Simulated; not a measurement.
# Cl2O8Cu4As2, a composed functional: a self-consistent calculation at fixed positions

Program: an electronic-structure code (development build), plane waves with its own PAW datasets. The cell is strained, with displaced atoms. It was generated, and needn't be a real material.

## Input

Lengths are in Å, energies in eV and positions fractional. Keys for the starting density, mixing and convergence are left out.

```yaml
crystal:
  lattice:
    - [6.950979, -0.187764, 0.02647]
    - [-0.179901, 6.859831, 0.000147]
    - [-0.078408, 0.00274, 5.048715]
  atoms:
    - { symbol: Cl, position: [0.248012, 0.257782, 0.857388] }
    - { symbol: Cl, position: [0.755776, 0.741125, 0.138703] }
    - { symbol: O, position: [0.197207, 0.537695, 0.35457] }
    - { symbol: O, position: [0.790841, 0.057652, 0.673909] }
    - { symbol: O, position: [0.815599, 0.475585, 0.698568] }
    - { symbol: O, position: [0.198294, 0.966482, 0.285509] }
    - { symbol: Cu, position: [0.993834, 0.006385, 0.014256] }
    - { symbol: Cu, position: [0.998024, 0.487027, 0.013551] }
    - { symbol: O, position: [0.419145, 0.753095, 0.648052] }
    - { symbol: O, position: [0.575486, 0.260434, 0.321405] }
    - { symbol: O, position: [0.052953, 0.73901, 0.74489] }
    - { symbol: O, position: [0.952605, 0.23047, 0.243914] }
    - { symbol: Cu, position: [0.281683, 0.225984, 0.344397] }
    - { symbol: Cu, position: [0.670954, 0.732223, 0.643196] }
    - { symbol: As, position: [0.246756, 0.75165, 0.502345] }
    - { symbol: As, position: [0.734226, 0.256285, 0.500185] }
kpoints:
  mp_grid: { grid: [3, 3, 4], shift: [0.5, 0.0, 0.0] }
magnetization:
  spin_polarized: false
scf:
  occupations: { method: fermi_dirac }
  lower_state_search: "off"
hamiltonian:
  pseudopotentials: { kind: paw }
  xc: { exchange: { slater: 0.48, rpbe: 0.52 }, correlation: pbe }
basis:
  ecutwfc: 420
```

## Result

- Free energy: -42487.0048 eV per cell, -2655.4378 eV per atom (its zero depends on the PAW datasets)
- Energy extrapolated to zero smearing: -42486.7606 eV per cell
- Valence electrons: 168
- k-points at the start of the run: 19
- Spin: not polarised

Electrons near each atom are the smooth valence density's integral over a sphere (radii in Å: Cl 1.28, O 0.95, Cu 1.40, As 1.40). The spheres may overlap, only waves up to 11 Å⁻¹ are summed, and the values aren't ionic charges.

| Atom | Electrons |
|---|---|
| Cl 1 | 6.19 |
| Cl 2 | 6.17 |
| O 3 | 5.72 |
| O 4 | 5.68 |
| O 5 | 5.58 |
| O 6 | 5.64 |
| Cu 7 | 18.48 |
| Cu 8 | 18.32 |
| O 9 | 6.34 |
| O 10 | 6.18 |
| O 11 | 5.55 |
| O 12 | 5.54 |
| Cu 13 | 18.57 |
| Cu 14 | 18.67 |
| As 15 | 17.48 |
| As 16 | 16.99 |

Long-wave Fourier components of the smooth valence density, as its integral over the cell times exp(-iG·r), in electrons:

| h k l | d, Å | Re | Im |
|---|---|---|---|
| 1 0 0 | 6.943 | 31.1 | -1.36 |
| 0 1 0 | 6.853 | -0.53 | -2.38 |
| 0 0 1 | 5.049 | -18.5 | -3.57 |
| 1 -1 0 | 5.012 | 3.96 | 0.92 |
| 1 1 0 | 4.753 | -3.74 | -9.29 |
| 1 0 -1 | 4.106 | 68.3 | 7.41 |
| 0 1 1 | 4.065 | -31.9 | -9.54 |
| 0 1 -1 | 4.064 | 34.5 | 1.45 |
| 1 0 1 | 4.061 | 14.8 | -3.77 |
| 1 -1 -1 | 3.573 | 24.1 | 4.36 |
| 1 -1 1 | 3.542 | 5.22 | -3.00 |
| 1 1 -1 | 3.474 | -19.7 | -0.10 |
| 2 0 0 | 3.472 | -23.2 | -7.78 |
| 1 1 1 | 3.447 | -7.49 | 1.97 |

This state isn't known to be the ground state.
